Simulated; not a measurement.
# Cr2S2O4Cl6, r2SCAN: a self-consistent calculation at fixed positions

Program: an electronic-structure code (development build), plane waves with its own PAW datasets. The cell is a known structure type with other elements put in, at an estimated volume. It was generated, and needn't be a real material.

## Input

Lengths are in Å, energies in eV and positions fractional. Keys for the starting density, mixing and convergence are left out.

```yaml
crystal:
  lattice:
    - [6.097762, 0.0, 0.0]
    - [-2.388336, 6.838757, 0.0]
    - [-2.202437, -1.366941, 7.252711]
  atoms:
    - { symbol: Cr, position: [0.29391, 0.80173, 0.15625], spin: 3.0 }
    - { symbol: Cr, position: [0.70609, 0.19827, 0.84375], spin: -3.0 }
    - { symbol: S, position: [0.38633, 0.75372, 0.77283] }
    - { symbol: S, position: [0.61367, 0.24628, 0.22717] }
    - { symbol: O, position: [0.382, 0.7677, 0.9637] }
    - { symbol: O, position: [0.618, 0.2323, 0.0363] }
    - { symbol: O, position: [0.5814, 0.9379, 0.7692] }
    - { symbol: O, position: [0.4186, 0.0621, 0.2308] }
    - { symbol: Cl, position: [0.46215, 0.67201, 0.35508] }
    - { symbol: Cl, position: [0.53785, 0.32799, 0.64492] }
    - { symbol: Cl, position: [0.91884, 0.71687, 0.08914] }
    - { symbol: Cl, position: [0.08116, 0.28313, 0.91086] }
    - { symbol: Cl, position: [0.07711, 0.79712, 0.63785] }
    - { symbol: Cl, position: [0.92289, 0.20288, 0.36215] }
kpoints:
  mp_grid: { grid: [4, 3, 3], shift: [0.5, 0.0, 0.0] }
magnetization:
  spin_polarized: true
scf:
  occupations: { method: fermi_dirac }
hamiltonian:
  pseudopotentials: { kind: paw }
  xc: r2scan
basis:
  ecutwfc: 500
```

## Result

- Free energy: -17355.5589 eV per cell, -1239.6828 eV per atom (its zero depends on the PAW datasets)
- Energy extrapolated to zero smearing: -17355.5511 eV per cell
- Valence electrons: 106
- k-points at the start of the run: 18
- Spin: collinear
- Total spin moment of the cell: about 0.0 μB

Electrons near each atom are the smooth valence density's integral over a sphere (radii in Å: Cr 1.40, S 1.32, O 0.95, Cl 1.28). The spheres may overlap, only waves up to 11 Å⁻¹ are summed, and the values aren't ionic charges. The spin moments are the program's own, from other spheres that don't overlap.

| Atom | Electrons | Spin moment, μB |
|---|---|---|
| Cr 1 | 14.79 | 1.98 |
| Cr 2 | 14.79 | -1.98 |
| S 3 | 7.79 | 0.00 |
| S 4 | 7.79 | 0.00 |
| O 5 | 6.08 | 0.02 |
| O 6 | 6.08 | -0.02 |
| O 7 | 6.06 | 0.00 |
| O 8 | 6.06 | 0.00 |
| Cl 9 | 6.34 | 0.04 |
| Cl 10 | 6.34 | -0.04 |
| Cl 11 | 6.35 | 0.05 |
| Cl 12 | 6.35 | -0.05 |
| Cl 13 | 6.31 | 0.00 |
| Cl 14 | 6.31 | 0.00 |

Long-wave Fourier components of the smooth valence density, as its integral over the cell times exp(-iG·r), in electrons:

| h k l | d, Å | Re | Im |
|---|---|---|---|
| 0 0 1 | 7.253 | 22.9 | 0.00 |
| 0 1 0 | 6.720 | 15.1 | 0.00 |
| 0 1 -1 | 5.459 | -3.46 | 0.00 |
| 1 0 0 | 5.436 | -21.8 | 0.00 |
| 1 -1 0 | 5.278 | -40.2 | 0.00 |
| 1 0 -1 | 5.260 | 7.53 | 0.00 |
| 1 -1 -1 | 4.673 | -13.6 | 0.00 |
| 0 1 1 | 4.529 | 14.7 | 0.00 |
| 1 -1 1 | 3.952 | -24.2 | 0.00 |
| 1 0 1 | 3.791 | -17.0 | 0.00 |
| 1 1 -1 | 3.759 | 12.8 | 0.00 |
| 0 0 2 | 3.626 | -14.4 | 0.00 |
| 1 1 0 | 3.626 | 23.2 | 0.00 |
| 1 0 -2 | 3.616 | 26.3 | 0.00 |

This state isn't known to be the ground state.
